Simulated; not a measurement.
# Fe4P4, PBE: a self-consistent calculation at fixed positions

Program: an electronic-structure code (development build), plane waves with its own PAW datasets. The cell is a crystal's, with a point defect. It was generated, and needn't be a real material.

## Input

Lengths are in Å, energies in eV and positions fractional. Keys for the starting density, mixing and convergence are left out.

```yaml
crystal:
  lattice:
    - [5.854923, 0.002432, 0.001707]
    - [0.002177, 5.313196, 0.038224]
    - [0.000911, 0.022793, 3.160733]
  atoms:
    - { symbol: Fe, position: [0.198148, 0.993346, 0.261235] }
    - { symbol: Fe, position: [0.787962, 0.980114, 0.750989] }
    - { symbol: Fe, position: [0.705125, 0.484964, 0.792001] }
    - { symbol: P, position: [0.314789, 0.494024, 0.191062] }
    - { symbol: Fe, position: [0.579505, 0.191198, 0.271411] }
    - { symbol: P, position: [0.432077, 0.793292, 0.795621] }
    - { symbol: P, position: [0.053991, 0.297265, 0.784185] }
    - { symbol: P, position: [0.921856, 0.677395, 0.220064] }
kpoints:
  mp_grid: { grid: [3, 4, 6], shift: [0.5, 0.0, 0.0] }
magnetization:
  spin_polarized: false
scf:
  occupations: { method: methfessel_paxton, width: 0.0423 }
  lower_state_search: "off"
hamiltonian:
  pseudopotentials: { kind: paw }
  xc: pbe
total_charge: -1
basis:
  ecutwfc: 420
```

## Result

- Free energy: -20928.1157 eV per cell, -2616.0145 eV per atom (its zero depends on the PAW datasets)
- Energy extrapolated to zero smearing: -20928.1157 eV per cell
- Valence electrons: 85
- k-points at the start of the run: 38
- Spin: not polarised

Electrons near each atom are the smooth valence density's integral over a sphere (radii in Å: Fe 1.40, P 1.39). The spheres may overlap, only waves up to 11 Å⁻¹ are summed, and the values aren't ionic charges.

| Atom | Electrons |
|---|---|
| Fe 1 | 16.25 |
| Fe 2 | 16.41 |
| Fe 3 | 16.64 |
| P 4 | 5.24 |
| Fe 5 | 16.30 |
| P 6 | 5.25 |
| P 7 | 5.10 |
| P 8 | 5.16 |

Long-wave Fourier components of the smooth valence density, as its integral over the cell times exp(-iG·r), in electrons:

| h k l | d, Å | Re | Im |
|---|---|---|---|
| 1 0 0 | 5.855 | -6.74 | 16.7 |
| 0 1 0 | 5.313 | 14.1 | -9.15 |
| 1 1 0 | 3.936 | 10.2 | 0.80 |
| 1 -1 0 | 3.933 | 0.42 | -17.1 |
| 0 0 1 | 3.160 | 2.84 | -0.22 |
| 2 0 0 | 2.928 | -20.4 | -14.4 |
| 1 0 1 | 2.782 | -25.3 | 7.26 |
| 1 0 -1 | 2.780 | 25.7 | -2.79 |
| 0 1 1 | 2.734 | -13.4 | -11.1 |
| 0 1 -1 | 2.699 | 4.14 | 13.8 |
| 0 2 0 | 2.656 | 21.8 | -1.14 |
| 2 1 0 | 2.565 | -17.5 | -5.49 |
| 2 -1 0 | 2.563 | 5.18 | 5.38 |
| 1 1 1 | 2.478 | 3.30 | -3.31 |

This state isn't known to be the ground state.
